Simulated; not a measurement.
# Se2Li2Tb2, a composed functional: a self-consistent calculation at fixed positions

Program: an electronic-structure code (development build), plane waves with its own PAW datasets. The cell is disordered. It was generated, and needn't be a real material.

## Input

Lengths are in Å, energies in eV and positions fractional. Keys for the starting density, mixing and convergence are left out.

```yaml
crystal:
  lattice:
    - [5.313931, 1.154011, -0.563738]
    - [0.234783, 4.281692, 0.470661]
    - [-0.021529, 0.124681, 5.097637]
  atoms:
    - { symbol: Se, position: [0.047728, 0.385891, 0.391168] }
    - { symbol: Se, position: [0.015082, 0.947088, 0.682856] }
    - { symbol: Li, position: [0.534379, 0.049907, 0.605267] }
    - { symbol: Li, position: [0.237365, 0.398723, 0.829263] }
    - { symbol: Tb, position: [0.73899, 0.434905, 0.91899] }
    - { symbol: Tb, position: [0.286986, 0.831921, 0.189637] }
kpoints:
  mp_grid: { grid: [4, 5, 4], shift: [0.0, 0.0, 0.0] }
magnetization:
  spin_polarized: false
scf:
  occupations: { method: cold, width: 0.1001 }
  lower_state_search: "off"
hamiltonian:
  pseudopotentials: { kind: paw }
  xc: { exchange: rpw86, correlation: pbe }
total_charge: -1
basis:
  ecutwfc: 420
```

## Result

- Free energy: -31411.3857 eV per cell, -5235.2309 eV per atom (its zero depends on the PAW datasets)
- Energy extrapolated to zero smearing: -31411.3704 eV per cell
- Valence electrons: 77
- k-points at the start of the run: 42
- Spin: not polarised

Electrons near each atom are the smooth valence density's integral over a sphere (radii in Å: Se 1.40, Li 1.40, Tb 1.40). The spheres may overlap, only waves up to 11 Å⁻¹ are summed, and the values aren't ionic charges.

| Atom | Electrons |
|---|---|
| Se 1 | 15.50 |
| Se 2 | 15.49 |
| Li 3 | 3.02 |
| Li 4 | 3.43 |
| Tb 5 | 17.15 |
| Tb 6 | 17.19 |

Long-wave Fourier components of the smooth valence density, as its integral over the cell times exp(-iG·r), in electrons:

| h k l | d, Å | Re | Im |
|---|---|---|---|
| 1 0 0 | 5.239 | 20.1 | -7.00 |
| 0 0 1 | 5.003 | 2.38 | 0.62 |
| 0 1 0 | 4.119 | -3.31 | 0.45 |
| 1 0 -1 | 3.904 | 4.20 | 3.86 |
| 1 1 0 | 3.766 | 13.6 | -20.5 |
| 0 1 1 | 3.473 | -1.97 | 8.00 |
| 1 0 1 | 3.387 | -31.1 | 13.0 |
| 1 1 1 | 3.083 | 2.65 | -1.08 |
| 0 1 -1 | 2.950 | -12.0 | -0.26 |
| 1 1 -1 | 2.940 | 20.8 | -18.0 |
| 1 -1 0 | 2.883 | -11.5 | -7.84 |
| 1 -1 -1 | 2.737 | -15.2 | -33.8 |
| 2 0 0 | 2.619 | -1.76 | -5.22 |
| 2 1 0 | 2.541 | 2.64 | -0.16 |

This state isn't known to be the ground state.
